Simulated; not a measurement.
# Ba2MnClO2, PBE0: a self-consistent calculation at fixed positions

Program: an electronic-structure code (development build), plane waves with its own PAW datasets. The cell is a known structure type with other elements put in, at an estimated volume. It was generated, and needn't be a real material.

## Input

Lengths are in Å, energies in eV and positions fractional. Keys for the starting density, mixing and convergence are left out.

```yaml
crystal:
  lattice:
    - [2.115705, 3.664506, 0.0]
    - [-2.115705, 3.664506, 0.0]
    - [0.0, -2.443004, 9.450541]
  atoms:
    - { symbol: Ba, position: [0.255, 0.255, 0.765], spin: 0.0 }
    - { symbol: Ba, position: [0.745, 0.745, 0.235], spin: 0.0 }
    - { symbol: Mn, position: [0.5, 0.5, 0.5], spin: 4.5 }
    - { symbol: Cl, position: [0.0, 0.0, 0.0], spin: 0.0 }
    - { symbol: O, position: [0.437, 0.437, 0.311], spin: 0.0 }
    - { symbol: O, position: [0.563, 0.563, 0.689], spin: 0.0 }
kpoints:
  mp_grid: { grid: [5, 5, 2], shift: [0, 0, 0] }
magnetization:
  spin_polarized: true
scf:
  occupations: { method: fermi_dirac, width: 0.0404 }
hamiltonian:
  pseudopotentials: { kind: paw }
  xc: pbe0
basis:
  ecutwfc: 420
```

## Result

- Free energy: -18028.4198 eV per cell, -3004.7366 eV per atom (its zero depends on the PAW datasets)
- Energy extrapolated to zero smearing: -18028.4198 eV per cell
- Valence electrons: 54
- k-points at the start of the run: 18
- Spin: collinear
- Total spin moment of the cell: about 4.0 μB

Electrons near each atom are the smooth valence density's integral over a sphere (radii in Å: Ba 1.40, Mn 1.40, Cl 1.28, O 0.95). The spheres may overlap, only waves up to 11 Å⁻¹ are summed, and the values aren't ionic charges. The spin moments are the program's own, from other spheres that don't overlap.

| Atom | Electrons | Spin moment, μB |
|---|---|---|
| Ba 1 | 7.41 | 0.00 |
| Ba 2 | 7.41 | 0.00 |
| Mn 3 | 15.02 | 3.26 |
| Cl 4 | 6.26 | 0.00 |
| O 5 | 5.77 | 0.03 |
| O 6 | 5.77 | 0.03 |

Long-wave Fourier components of the smooth valence density, as its integral over the cell times exp(-iG·r), in electrons:

| h k l | d, Å | Re | Im |
|---|---|---|---|
| 0 0 1 | 9.450 | -10.6 | 0.00 |
| 0 0 2 | 4.725 | -2.08 | 0.00 |
| 1 1 -1 | 3.634 | -16.7 | 0.00 |
| 0 1 0 | 3.634 | -16.7 | 0.00 |
| 1 0 0 | 3.634 | -16.7 | 0.00 |
| 1 1 0 | 3.548 | 13.7 | 0.00 |
| 0 1 -1 | 3.548 | 13.7 | 0.00 |
| 1 0 -1 | 3.548 | 13.7 | 0.00 |
| 1 1 -2 | 3.255 | 22.5 | 0.00 |
| 0 1 1 | 3.255 | 22.5 | 0.00 |
| 1 0 1 | 3.255 | 22.5 | 0.00 |
| 0 0 3 | 3.150 | -0.36 | 0.00 |
| 0 1 -2 | 3.078 | -4.13 | 0.00 |
| 1 0 -2 | 3.078 | -4.13 | 0.00 |

This state isn't known to be the ground state.
